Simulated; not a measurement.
# Zn3Y8C10, r2SCAN: a self-consistent calculation at fixed positions

Program: an electronic-structure code (development build), plane waves with its own PAW datasets. The cell is a stack of two films. It was generated, and needn't be a real material.

## Input

Lengths are in Å, energies in eV and positions fractional. Keys for the starting density, mixing and convergence are left out.

```yaml
crystal:
  lattice:
    - [3.879043, -0.054775, -0.090516]
    - [0.900963, -3.543069, 0.054953]
    - [-0.64943, -0.596963, 27.177683]
  atoms:
    - { symbol: Zn, position: [0.081745, 0.821212, 0.091474] }
    - { symbol: Zn, position: [0.124442, 0.785491, 0.221389] }
    - { symbol: Zn, position: [0.116878, 0.81917, 0.355567] }
    - { symbol: "Y", position: [0.598511, 0.353776, 0.03261] }
    - { symbol: "Y", position: [0.639109, 0.28967, 0.161441] }
    - { symbol: "Y", position: [0.672703, 0.298847, 0.288735] }
    - { symbol: "Y", position: [0.950243, 0.710147, 0.488915] }
    - { symbol: "Y", position: [0.507299, 0.491466, 0.609695] }
    - { symbol: "Y", position: [0.038129, 0.176895, 0.726855] }
    - { symbol: "Y", position: [0.528246, 0.925354, 0.846538] }
    - { symbol: "Y", position: [0.046854, 0.686645, 0.956738] }
    - { symbol: C, position: [0.869532, 0.300069, 0.421419] }
    - { symbol: C, position: [0.379197, 0.975547, 0.535824] }
    - { symbol: C, position: [0.933067, 0.767807, 0.650877] }
    - { symbol: C, position: [0.42442, 0.480779, 0.774722] }
    - { symbol: C, position: [0.950433, 0.228143, 0.89166] }
    - { symbol: C, position: [0.580678, 0.391905, 0.443618] }
    - { symbol: C, position: [0.102131, 0.123228, 0.560987] }
    - { symbol: C, position: [0.57114, 0.912613, 0.681067] }
    - { symbol: C, position: [0.145185, 0.675266, 0.793624] }
    - { symbol: C, position: [0.632431, 0.429793, 0.920054] }
kpoints:
  mp_grid: { grid: [5, 5, 1], shift: [0.0, 0.5, 0.0] }
magnetization:
  spin_polarized: false
scf:
  occupations: { method: fermi_dirac }
  lower_state_search: "off"
hamiltonian:
  pseudopotentials: { kind: paw }
  xc: r2scan
basis:
  ecutwfc: 500
```

## Result

- Free energy: -43369.5157 eV per cell, -2065.2150 eV per atom (its zero depends on the PAW datasets)
- Energy extrapolated to zero smearing: -43369.3512 eV per cell
- Valence electrons: 164
- k-points at the start of the run: 13
- Spin: not polarised

Electrons near each atom are the smooth valence density's integral over a sphere (radii in Å: Zn 1.40, Y 1.40, C 1.06). The spheres may overlap, only waves up to 11 Å⁻¹ are summed, and the values aren't ionic charges.

| Atom | Electrons |
|---|---|
| Zn 1 | 11.28 |
| Zn 2 | 11.30 |
| Zn 3 | 11.00 |
| Y 4 | 8.94 |
| Y 5 | 8.84 |
| Y 6 | 8.80 |
| Y 7 | 8.85 |
| Y 8 | 8.87 |
| Y 9 | 8.87 |
| Y 10 | 8.85 |
| Y 11 | 9.10 |
| C 12 | 4.17 |
| C 13 | 4.21 |
| C 14 | 3.67 |
| C 15 | 4.27 |
| C 16 | 3.84 |
| C 17 | 4.21 |
| C 18 | 4.16 |
| C 19 | 3.67 |
| C 20 | 4.31 |
| C 21 | 3.87 |

Long-wave Fourier components of the smooth valence density, as its integral over the cell times exp(-iG·r), in electrons:

| h k l | d, Å | Re | Im |
|---|---|---|---|
| 0 0 1 | 27.136 | 3.93 | -2.75 |
| 0 0 2 | 13.568 | -2.12 | -3.69 |
| 0 0 3 | 9.045 | -1.22 | 1.93 |
| 0 0 4 | 6.784 | 0.15 | -1.15 |
| 0 0 5 | 5.427 | -3.65 | -0.90 |
| 0 0 6 | 4.523 | -2.19 | -2.48 |
| 0 0 7 | 3.877 | -12.4 | -3.94 |
| 1 0 0 | 3.741 | 15.0 | -1.56 |
| 1 0 -1 | 3.735 | -1.80 | 12.2 |
| 1 0 1 | 3.678 | -1.90 | -9.46 |
| 1 0 -2 | 3.660 | 2.93 | 2.15 |
| 1 0 2 | 3.555 | 0.12 | 9.64 |
| 1 0 -3 | 3.529 | 6.14 | 10.0 |
| 0 1 0 | 3.527 | -0.67 | 14.1 |

This state isn't known to be the ground state.
